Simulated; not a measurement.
# CoSe4Cu2Sn, a composed functional: a self-consistent calculation at fixed positions

Program: an electronic-structure code (development build), plane waves with its own PAW datasets. The cell is a crystal's, with a point defect. It was generated, and needn't be a real material.

## Input

Lengths are in Å, energies in eV and positions fractional. Keys for the starting density, mixing and convergence are left out.

```yaml
crystal:
  lattice:
    - [-0.037316, 5.543234, 0.087718]
    - [5.671616, -0.037316, 0.019373]
    - [2.797813, 2.6654, -5.53209]
  atoms:
    - { symbol: Co, position: [0.010303, 0.003545, 0.001622] }
    - { symbol: Se, position: [0.339318, 0.369743, 0.75614] }
    - { symbol: Cu, position: [0.623007, 0.095836, 0.281326] }
    - { symbol: Se, position: [0.906879, 0.892066, 0.728265] }
    - { symbol: Se, position: [0.107503, 0.623546, 0.280567] }
    - { symbol: Sn, position: [0.507711, 0.503885, 0.006602] }
    - { symbol: Cu, position: [0.71557, 0.244159, 0.493409] }
    - { symbol: Se, position: [0.219287, 0.774746, 0.501347] }
kpoints:
  mp_grid: { grid: [4, 4, 3], shift: [0.5, 0.0, 0.5] }
magnetization:
  spin_polarized: false
scf:
  occupations: { method: fermi_dirac, width: 0.0214 }
  lower_state_search: "off"
hamiltonian:
  pseudopotentials: { kind: paw }
  xc:
    exchange: { pbe: { weight: 1.0, kappa: 1.024, mu: 0.1496 } }
    correlation: { pbe: { weight: 1.0, beta: 0.0371 } }
basis:
  ecutwfc: 420
```

## Result

- Free energy: -46065.3189 eV per cell, -5758.1649 eV per atom (its zero depends on the PAW datasets)
- Energy extrapolated to zero smearing: -46065.3123 eV per cell
- Valence electrons: 133
- k-points at the start of the run: 24
- Spin: not polarised

Electrons near each atom are the smooth valence density's integral over a sphere (radii in Å: Co 1.39, Se 1.40, Cu 1.40, Sn 1.40). The spheres may overlap, only waves up to 11 Å⁻¹ are summed, and the values aren't ionic charges.

| Atom | Electrons |
|---|---|
| Co 1 | 16.56 |
| Se 2 | 15.15 |
| Cu 3 | 18.69 |
| Se 4 | 15.35 |
| Se 5 | 15.20 |
| Sn 6 | 12.33 |
| Cu 7 | 18.58 |
| Se 8 | 15.43 |

Long-wave Fourier components of the smooth valence density, as its integral over the cell times exp(-iG·r), in electrons:

| h k l | d, Å | Re | Im |
|---|---|---|---|
| 0 0 1 | 5.583 | -11.8 | -4.23 |
| 0 1 0 | 5.071 | 12.4 | -5.36 |
| 0 1 1 | 5.042 | -0.90 | -0.70 |
| 1 0 0 | 5.027 | 5.44 | 2.30 |
| 1 0 1 | 4.902 | 11.9 | 0.04 |
| 1 -1 0 | 3.990 | -7.13 | -5.36 |
| 1 1 1 | 3.937 | 0.04 | -9.11 |
| 1 -1 -1 | 3.274 | 51.2 | -42.6 |
| 1 1 0 | 3.260 | 44.0 | 50.4 |
| 1 -1 1 | 3.220 | 51.0 | 53.5 |
| 1 1 2 | 3.177 | 42.2 | -45.4 |
| 1 0 -1 | 3.136 | -2.92 | -11.5 |
| 0 1 -1 | 3.122 | -0.01 | 5.64 |
| 0 1 2 | 3.102 | 6.30 | -2.71 |

This state isn't known to be the ground state.
